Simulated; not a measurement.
# Nb4Rh6Ce2, PBE: a self-consistent calculation at fixed positions

Program: an electronic-structure code (development build), plane waves with its own PAW datasets. The cell is a known structure type with other elements put in, at an estimated volume. It was generated, and needn't be a real material.

## Input

Lengths are in Å, energies in eV and positions fractional. Keys for the starting density, mixing and convergence are left out.

```yaml
crystal:
  lattice:
    - [0.0, 10.2522305, 0.0]
    - [5.91913221, 0.0, 0.0]
    - [0.0, 0.0, 3.32069897]
  atoms:
    - { symbol: Nb, position: [0.33335, 0.99995, 0.0] }
    - { symbol: Nb, position: [0.83335, 0.49995, 0.0] }
    - { symbol: Nb, position: [0.16665, 0.49995, 0.0] }
    - { symbol: Nb, position: [0.66665, 0.99995, 0.0] }
    - { symbol: Rh, position: [0.0, 0.5, 0.5] }
    - { symbol: Rh, position: [0.5, 0.0, 0.5] }
    - { symbol: Rh, position: [0.25, 0.25, 0.5] }
    - { symbol: Rh, position: [0.75, 0.75, 0.5] }
    - { symbol: Rh, position: [0.25, 0.75, 0.5] }
    - { symbol: Rh, position: [0.75, 0.25, 0.5] }
    - { symbol: Ce, position: [0.0, 0.0, 0.0] }
    - { symbol: Ce, position: [0.5, 0.5, 0.0] }
kpoints:
  mp_grid: { grid: [2, 3, 5], shift: [0.5, 0.5, 0.0] }
magnetization:
  spin_polarized: true
scf:
  occupations: { method: fermi_dirac }
hamiltonian:
  pseudopotentials: { kind: paw }
  xc: pbe
basis:
  ecutwfc: 420
```

## Result

- Free energy: -69773.6420 eV per cell, -5814.4702 eV per atom (its zero depends on the PAW datasets)
- Energy extrapolated to zero smearing: -69773.3129 eV per cell
- Valence electrons: 178
- k-points at the start of the run: 6
- Spin: collinear
- Total spin moment of the cell: about 2.2 μB

Electrons near each atom are the smooth valence density's integral over a sphere (radii in Å: Nb 1.40, Rh 1.40, Ce 1.40). The spheres may overlap, only waves up to 11 Å⁻¹ are summed, and the values aren't ionic charges. The spin moments are the program's own, from other spheres that don't overlap.

| Atom | Electrons | Spin moment, μB |
|---|---|---|
| Nb 1 | 12.25 | 0.02 |
| Nb 2 | 12.25 | 0.02 |
| Nb 3 | 12.25 | 0.02 |
| Nb 4 | 12.25 | 0.02 |
| Rh 5 | 16.94 | 0.01 |
| Rh 6 | 16.94 | 0.01 |
| Rh 7 | 16.94 | 0.01 |
| Rh 8 | 16.94 | 0.01 |
| Rh 9 | 16.94 | 0.01 |
| Rh 10 | 16.94 | 0.01 |
| Ce 11 | 9.39 | 0.88 |
| Ce 12 | 9.39 | 0.88 |

Long-wave Fourier components of the smooth valence density, as its integral over the cell times exp(-iG·r), in electrons:

| h k l | d, Å | Re | Im |
|---|---|---|---|
| 1 1 0 | 5.126 | -32.3 | -0.01 |
| 1 -1 0 | 5.126 | -32.3 | 0.01 |
| 2 0 0 | 5.126 | -32.3 | 0.00 |
| 0 0 1 | 3.321 | -28.7 | 0.00 |
| 0 2 0 | 2.960 | 14.4 | 0.02 |
| 3 1 0 | 2.960 | 14.4 | 0.01 |
| 3 -1 0 | 2.960 | 14.4 | -0.01 |
| 1 1 1 | 2.787 | 15.5 | 0.00 |
| 1 1 -1 | 2.787 | 15.5 | 0.00 |
| 1 -1 1 | 2.787 | 15.5 | 0.00 |
| 1 -1 -1 | 2.787 | 15.5 | 0.00 |
| 2 0 1 | 2.787 | 15.5 | 0.00 |
| 2 0 -1 | 2.787 | 15.5 | 0.00 |
| 2 2 0 | 2.563 | 50.9 | -0.01 |

This state isn't known to be the ground state. An open f shell has many self-consistent states, and a run often ends in a higher one.
